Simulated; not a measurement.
# AgMg2Pr, PBE +U: a self-consistent calculation at fixed positions

Program: an electronic-structure code (development build), plane waves with its own PAW datasets. The cell is strained, with displaced atoms. It was generated, and needn't be a real material.

## Input

Lengths are in Å, energies in eV and positions fractional. Keys for the starting density, mixing and convergence are left out.

```yaml
crystal:
  lattice:
    - [0.04709, 3.715074, 3.561643]
    - [3.55456, -0.051946, 3.660679]
    - [3.423544, 3.683094, 0.07907]
  atoms:
    - { symbol: Ag, position: [0.970195, 0.010836, 0.979694] }
    - { symbol: Mg, position: [0.232509, 0.2361, 0.208604] }
    - { symbol: Mg, position: [0.729833, 0.783971, 0.741087] }
    - { symbol: Pr, position: [0.529543, 0.440295, 0.512623], spin: 2.0 }
kpoints:
  mp_grid: { grid: [5, 4, 5], shift: [0.5, 0.0, 0.5] }
magnetization:
  spin_polarized: true
scf:
  occupations: { method: cold, width: 0.2441 }
hamiltonian:
  pseudopotentials: { kind: paw }
  xc: pbe
  hubbard:
    projectors: all-electron-ortho-atomic
    sites: [{ species: Pr, l: f, u_eff: 6.05 }]
basis:
  ecutwfc: 420
```

## Result

- Free energy: -18371.8580 eV per cell, -4592.9645 eV per atom (its zero depends on the PAW datasets)
- Energy extrapolated to zero smearing: -18371.8646 eV per cell
- Valence electrons: 52
- k-points at the start of the run: 51
- Spin: collinear
- Total spin moment of the cell: about 2.1 μB

Electrons near each atom are the smooth valence density's integral over a sphere (radii in Å: Ag 1.40, Mg 1.40, Pr 1.40). The spheres may overlap, only waves up to 11 Å⁻¹ are summed, and the values aren't ionic charges. The spin moments are the program's own, from other spheres that don't overlap.

| Atom | Electrons | Spin moment, μB |
|---|---|---|
| Ag 1 | 18.02 | 0.00 |
| Mg 2 | 9.04 | 0.01 |
| Mg 3 | 9.01 | 0.01 |
| Pr 4 | 10.50 | 1.99 |

Eigenvalues of the Hubbard occupation matrices (spin up; spin down):

- Pr 4 4f: 0.00 0.00 0.00 0.00 0.01 1.00 1.00; 0.00 0.00 0.00 0.00 0.00 0.00 0.00

Long-wave Fourier components of the smooth valence density, as its integral over the cell times exp(-iG·r), in electrons:

| h k l | d, Å | Re | Im |
|---|---|---|---|
| 0 1 0 | 4.248 | 10.2 | -4.23 |
| 1 1 1 | 4.168 | 2.96 | 2.02 |
| 1 0 0 | 4.088 | 6.98 | 4.27 |
| 0 0 1 | 4.039 | 8.78 | 2.80 |
| 1 0 1 | 3.724 | 5.83 | -1.66 |
| 1 1 0 | 3.568 | 5.68 | 2.15 |
| 0 1 1 | 3.462 | 5.66 | 1.38 |
| 0 1 -1 | 2.582 | 27.6 | -3.17 |
| 2 1 1 | 2.571 | 26.4 | 8.48 |
| 1 -1 0 | 2.565 | 27.0 | 2.87 |
| 1 2 1 | 2.550 | 26.5 | 5.74 |
| 1 1 2 | 2.507 | 25.5 | 8.49 |
| 1 0 -1 | 2.424 | 26.9 | -0.28 |
| 1 -1 1 | 2.250 | 5.56 | 5.32 |

This state isn't known to be the ground state. An open f shell has many self-consistent states, and a run often ends in a higher one.
